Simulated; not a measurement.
# FeSnRu2, a composed functional: a self-consistent calculation at fixed positions

Program: an electronic-structure code (development build), plane waves with its own PAW datasets. The cell is strained, with displaced atoms. It was generated, and needn't be a real material.

## Input

Lengths are in Å, energies in eV and positions fractional. Keys for the starting density, mixing and convergence are left out.

```yaml
crystal:
  lattice:
    - [-0.118485, 3.22462, 3.12873]
    - [3.038535, 0.00605, 3.004195]
    - [3.068037, 3.129587, -0.023453]
  atoms:
    - { symbol: Fe, position: [0.965008, 0.030427, 0.98347] }
    - { symbol: Sn, position: [0.510658, 0.513325, 0.493313] }
    - { symbol: Ru, position: [0.22869, 0.231512, 0.235606] }
    - { symbol: Ru, position: [0.778554, 0.718128, 0.738318] }
kpoints:
  mp_grid: { grid: [5, 5, 5], shift: [0.5, 0.5, 0.5] }
magnetization:
  spin_polarized: false
scf:
  occupations: { method: fermi_dirac }
  lower_state_search: "off"
hamiltonian:
  pseudopotentials: { kind: paw }
  xc: { exchange: r2scan, correlation: pbe }
basis:
  ecutwfc: 500
```

## Result

- Free energy: -22302.0350 eV per cell, -5575.5088 eV per atom (its zero depends on the PAW datasets)
- Energy extrapolated to zero smearing: -22301.9888 eV per cell
- Valence electrons: 62
- k-points at the start of the run: 63
- Spin: not polarised

Electrons near each atom are the smooth valence density's integral over a sphere (radii in Å: Fe 1.40, Sn 1.40, Ru 1.40). The spheres may overlap, only waves up to 11 Å⁻¹ are summed, and the values aren't ionic charges.

| Atom | Electrons |
|---|---|
| Fe 1 | 15.72 |
| Sn 2 | 12.60 |
| Ru 3 | 15.22 |
| Ru 4 | 15.24 |

Long-wave Fourier components of the smooth valence density, as the integral over the cell of the density times exp(-iG·r), in electrons:

| h k l | d, Å | Re | Im |
|---|---|---|---|
| 1 0 0 | 3.734 | 6.44 | 3.34 |
| 0 0 1 | 3.588 | 3.31 | 0.91 |
| 1 1 1 | 3.549 | 0.46 | 2.07 |
| 0 1 0 | 3.539 | 2.07 | -1.74 |
| 1 0 1 | 3.172 | -0.30 | 2.37 |
| 0 1 1 | 3.109 | 0.65 | -6.18 |
| 1 1 0 | 3.074 | 0.37 | -3.61 |
| 1 -1 0 | 2.251 | 27.9 | 1.41 |
| 2 1 1 | 2.243 | 27.6 | 4.73 |
| 1 0 -1 | 2.240 | 28.7 | -0.98 |
| 1 1 2 | 2.191 | 27.3 | 5.62 |
| 0 1 -1 | 2.174 | 27.5 | -2.36 |
| 1 2 1 | 2.136 | 26.3 | 3.06 |
| 2 0 1 | 1.944 | -1.50 | 4.59 |

This state isn't known to be the ground state. Spin polarisation was switched off, and a magnetic state may lie much lower.
